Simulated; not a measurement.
# PtCoF6, r2SCAN: a self-consistent calculation at fixed positions

Program: an electronic-structure code (development build), plane waves with its own PAW datasets. The cell is strained, with displaced atoms. It was generated, and needn't be a real material.

## Input

Lengths are in Å, energies in eV and positions fractional. Keys for the starting density, mixing and convergence are left out.

```yaml
crystal:
  lattice:
    - [4.942105, 0.002555, -0.014414]
    - [-2.46884, 4.211927, -0.001918]
    - [-0.014746, -2.8185, 4.542879]
  atoms:
    - { symbol: Pt, position: [0.005027, 0.012378, 0.001507] }
    - { symbol: Co, position: [0.500315, 0.004525, 0.486344] }
    - { symbol: F, position: [0.256244, 0.902496, 0.777542] }
    - { symbol: F, position: [0.848645, 0.108342, 0.775083] }
    - { symbol: F, position: [0.620897, 0.494887, 0.740765] }
    - { symbol: F, position: [0.781134, 0.143062, 0.248887] }
    - { symbol: F, position: [0.109509, 0.890922, 0.239411] }
    - { symbol: F, position: [0.350901, 0.478222, 0.248109] }
kpoints:
  mp_grid: { grid: [5, 5, 4], shift: [0.0, 0.0, 0.0] }
magnetization:
  spin_polarized: true
scf:
  occupations: { method: fermi_dirac, width: 0.1133 }
hamiltonian:
  pseudopotentials: { kind: paw }
  xc: r2scan
basis:
  ecutwfc: 500
```

## Result

- Free energy: -22522.2353 eV per cell, -2815.2794 eV per atom (its zero depends on the PAW datasets)
- Energy extrapolated to zero smearing: -22522.2349 eV per cell
- Valence electrons: 77
- k-points at the start of the run: 51
- Spin: collinear
- Total spin moment of the cell: about 3.0 μB

Electrons near each atom are the smooth valence density's integral over a sphere (radii in Å: Pt 1.40, Co 1.39, F 0.96). The spheres may overlap, only waves up to 11 Å⁻¹ are summed, and the values aren't ionic charges. The spin moments are the program's own, from other spheres that don't overlap.

| Atom | Electrons | Spin moment, μB |
|---|---|---|
| Pt 1 | 18.89 | 0.03 |
| Co 2 | 16.76 | 2.52 |
| F 3 | 6.84 | 0.03 |
| F 4 | 6.91 | 0.03 |
| F 5 | 6.80 | 0.05 |
| F 6 | 6.86 | 0.03 |
| F 7 | 6.88 | 0.04 |
| F 8 | 6.89 | 0.03 |

Long-wave Fourier components of the smooth valence density, as the integral over the cell of the density times exp(-iG·r), in electrons:

| h k l | d, Å | Re | Im |
|---|---|---|---|
| 0 0 1 | 4.537 | 1.72 | -1.48 |
| 1 -1 0 | 4.070 | 0.85 | 0.14 |
| 1 0 0 | 4.061 | 0.31 | -0.09 |
| 0 1 -1 | 4.030 | 2.63 | -0.10 |
| 1 0 -1 | 3.626 | 32.2 | 1.14 |
| 1 -1 1 | 3.607 | 30.5 | 0.80 |
| 0 1 0 | 3.575 | 31.2 | -3.53 |
| 1 -1 -1 | 2.663 | 15.3 | 0.89 |
| 0 1 -2 | 2.653 | 15.8 | -3.75 |
| 1 0 1 | 2.651 | 17.0 | -2.91 |
| 2 -1 0 | 2.471 | 6.23 | -0.49 |
| 1 1 -1 | 2.443 | 8.61 | -1.77 |
| 1 -2 1 | 2.441 | 5.25 | 2.18 |
| 1 0 -2 | 2.302 | -3.71 | 0.74 |

This state isn't known to be the ground state.
